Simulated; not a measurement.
# Pd2Ca2Sb2, PBE: a self-consistent calculation at fixed positions

Program: an electronic-structure code (development build), plane waves with its own PAW datasets. The cell is a known structure type with other elements put in, then strained and with its atoms displaced. It was generated, and needn't be a real material.

## Input

Lengths are in Å, energies in eV and positions fractional. Keys for the starting density, mixing and convergence are left out.

```yaml
crystal:
  lattice:
    - [2.261256, 3.993083, 0.014951]
    - [-2.151703, 3.929833, 0.038707]
    - [-0.040172, 0.052388, 7.712741]
  atoms:
    - { symbol: Pd, position: [0.330927, 0.338815, 0.256003] }
    - { symbol: Pd, position: [0.657968, 0.704128, 0.749921] }
    - { symbol: Ca, position: [0.977242, 0.959987, 0.997796] }
    - { symbol: Ca, position: [0.980197, 0.011758, 0.493413] }
    - { symbol: Sb, position: [0.304058, 0.348941, 0.744215] }
    - { symbol: Sb, position: [0.71231, 0.668666, 0.267935] }
kpoints:
  mp_grid: { grid: [5, 5, 3], shift: [0.5, 0.5, 0.5] }
magnetization:
  spin_polarized: false
scf:
  occupations: { method: gaussian, width: 0.0254 }
  lower_state_search: "off"
hamiltonian:
  pseudopotentials: { kind: paw }
  xc: pbe
basis:
  ecutwfc: 420
```

## Result

- Free energy: -30552.5490 eV per cell, -5092.0915 eV per atom (its zero depends on the PAW datasets)
- Energy extrapolated to zero smearing: -30552.5481 eV per cell
- Valence electrons: 86
- k-points at the start of the run: 38
- Spin: not polarised

Electrons near each atom are the smooth valence density's integral over a sphere (radii in Å: Pd 1.40, Ca 1.40, Sb 1.40). The spheres may overlap, only waves up to 11 Å⁻¹ are summed, and the values aren't ionic charges.

| Atom | Electrons |
|---|---|
| Pd 1 | 17.50 |
| Pd 2 | 17.48 |
| Ca 3 | 8.49 |
| Ca 4 | 8.53 |
| Sb 5 | 13.36 |
| Sb 6 | 13.40 |

Long-wave Fourier components of the smooth valence density, as its integral over the cell times exp(-iG·r), in electrons:

| h k l | d, Å | Re | Im |
|---|---|---|---|
| 0 0 1 | 7.712 | -2.67 | -0.16 |
| 1 1 0 | 3.960 | -16.8 | 6.11 |
| 1 0 0 | 3.901 | -6.92 | 1.64 |
| 0 0 2 | 3.856 | -34.9 | 3.39 |
| 0 1 0 | 3.808 | -9.30 | 3.34 |
| 1 1 1 | 3.543 | 7.13 | 1.41 |
| 1 1 -1 | 3.503 | -5.54 | 2.92 |
| 1 0 -1 | 3.485 | 3.76 | 1.74 |
| 1 0 1 | 3.477 | -2.56 | -2.16 |
| 0 1 1 | 3.437 | -5.89 | 3.80 |
| 0 1 -1 | 3.393 | 7.50 | -0.30 |
| 1 1 2 | 2.782 | 34.0 | -1.07 |
| 1 0 -2 | 2.746 | 27.7 | 1.74 |
| 1 1 -2 | 2.744 | 31.7 | 0.57 |

This state isn't known to be the ground state.
